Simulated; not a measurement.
# SbYb, r2SCAN +U with spin-orbit coupling: a self-consistent calculation at fixed positions

Program: an electronic-structure code (development build), plane waves with its own PAW datasets. The cell is a known structure type with other elements put in, at an estimated volume. It was generated, and needn't be a real material.

## Input

Lengths are in Å, energies in eV and positions fractional. Keys for the starting density, mixing and convergence are left out.

```yaml
crystal:
  lattice:
    - [0.0, 3.066384, 3.066384]
    - [3.066384, 0.0, 3.066384]
    - [3.066384, 3.066384, 0.0]
  atoms:
    - { symbol: Sb, position: [0.0, 0.0, 0.0] }
    - { symbol: Yb, position: [0.5, 0.5, 0.5] }
kpoints:
  mp_grid: { grid: [5, 5, 5], shift: [0.0, 0.0, 0.0] }
magnetization:
  noncollinear: true
  spin_orbit: true
scf:
  occupations: { method: fermi_dirac }
hamiltonian:
  pseudopotentials: { kind: paw_fr }
  xc: r2scan
  hubbard:
    projectors: all-electron-ortho-atomic
    sites: [{ species: Yb, l: f, u: 5.99, j: 0.73 }]
basis:
  ecutwfc: 500
```

## Result

- Free energy: -20271.6541 eV per cell, -10135.8271 eV per atom (its zero depends on the PAW datasets)
- Energy extrapolated to zero smearing: -20271.6144 eV per cell
- Valence electrons: 39
- k-points at the start of the run: 10
- Spin: spinor wavefunctions, with every site's spin moment under 0.01 μB

Electrons near each atom are the smooth valence density's integral over a sphere (radii in Å: Sb 1.40, Yb 1.40). The spheres may overlap, only waves up to 11 Å⁻¹ are summed, and the values aren't ionic charges.

| Atom | Electrons |
|---|---|
| Sb 1 | 13.27 |
| Yb 2 | 22.07 |

Eigenvalues of the Hubbard occupation matrices (spin and orbital together):

- Yb 2 4f: 0.95 0.95 0.97 0.97 0.97 0.97 0.99 0.99 1.00 1.00 1.00 1.00 1.00 1.00

Long-wave Fourier components of the smooth valence density, as its integral over the cell times exp(-iG·r), in electrons:

| h k l | d, Å | Re | Im |
|---|---|---|---|
| 0 0 1 | 3.541 | -7.83 | 0.00 |
| 0 1 0 | 3.541 | -7.83 | 0.00 |
| 1 0 0 | 3.541 | -7.83 | 0.00 |
| 1 1 1 | 3.541 | -7.83 | 0.00 |
| 0 1 1 | 3.066 | 25.7 | 0.00 |
| 1 0 1 | 3.066 | 25.7 | 0.00 |
| 1 1 0 | 3.066 | 25.7 | 0.00 |
| 0 1 -1 | 2.168 | 19.4 | 0.00 |
| 1 0 -1 | 2.168 | 19.4 | 0.00 |
| 1 1 2 | 2.168 | 19.4 | 0.00 |
| 1 2 1 | 2.168 | 19.4 | 0.00 |
| 1 -1 0 | 2.168 | 19.4 | 0.00 |
| 2 1 1 | 2.168 | 19.4 | 0.00 |
| 0 1 2 | 1.849 | -5.73 | 0.00 |

A later search on this cell and these settings reached a lower state, so the state above isn't the ground state.
